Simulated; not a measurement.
# HgPt2K2, a composed functional: a self-consistent calculation at fixed positions

Program: an electronic-structure code (development build), plane waves with its own PAW datasets. The cell is a known structure type with other elements put in, at an estimated volume. It was generated, and needn't be a real material.

## Input

Lengths are in Å, energies in eV and positions fractional. Keys for the starting density, mixing and convergence are left out.

```yaml
crystal:
  lattice:
    - [0.0, 4.082322, 0.0]
    - [4.082322, 0.0, 0.0]
    - [2.041161, 2.041161, -7.276323]
  atoms:
    - { symbol: Hg, position: [0.0, 0.0, 0.0] }
    - { symbol: Pt, position: [0.1399, 0.1399, 0.7202] }
    - { symbol: Pt, position: [0.8601, 0.8601, 0.2798] }
    - { symbol: K, position: [0.3302, 0.3302, 0.3396] }
    - { symbol: K, position: [0.6698, 0.6698, 0.6604] }
kpoints:
  mp_grid: { grid: [5, 5, 3], shift: [0.5, 0.5, 0.5] }
magnetization:
  spin_polarized: false
scf:
  occupations: { method: fermi_dirac }
  lower_state_search: "off"
hamiltonian:
  pseudopotentials: { kind: paw }
  xc: { exchange: rpbe, correlation: none }
basis:
  ecutwfc: 420
```

## Result

- Free energy: -41538.9292 eV per cell, -8307.7858 eV per atom (its zero depends on the PAW datasets)
- Energy extrapolated to zero smearing: -41538.9171 eV per cell
- Valence electrons: 74
- k-points at the start of the run: 24
- Spin: not polarised

Electrons near each atom are the smooth valence density's integral over a sphere (radii in Å: Hg 1.40, Pt 1.40, K 1.40). The spheres may overlap, only waves up to 11 Å⁻¹ are summed, and the values aren't ionic charges.

| Atom | Electrons |
|---|---|
| Hg 1 | 20.12 |
| Pt 2 | 17.77 |
| Pt 3 | 17.77 |
| K 4 | 8.06 |
| K 5 | 8.06 |

Long-wave Fourier components of the smooth valence density, as its integral over the cell times exp(-iG·r), in electrons:

| h k l | d, Å | Re | Im |
|---|---|---|---|
| 0 0 1 | 7.276 | 3.64 | 0.00 |
| 0 1 0 | 3.931 | 26.1 | 0.00 |
| 0 1 1 | 3.931 | 26.1 | 0.00 |
| 1 0 0 | 3.931 | 26.1 | 0.00 |
| 1 0 1 | 3.931 | 26.1 | 0.00 |
| 0 0 2 | 3.638 | -14.9 | 0.00 |
| 0 1 2 | 3.123 | 3.47 | 0.00 |
| 0 1 -1 | 3.123 | 3.47 | 0.00 |
| 1 0 2 | 3.123 | 3.47 | 0.00 |
| 1 0 -1 | 3.123 | 3.47 | 0.00 |
| 1 1 1 | 2.887 | 42.7 | 0.00 |
| 1 -1 0 | 2.887 | 42.7 | 0.00 |
| 1 1 0 | 2.683 | 2.86 | 0.00 |
| 1 1 2 | 2.683 | 2.86 | 0.00 |

This state isn't known to be the ground state.
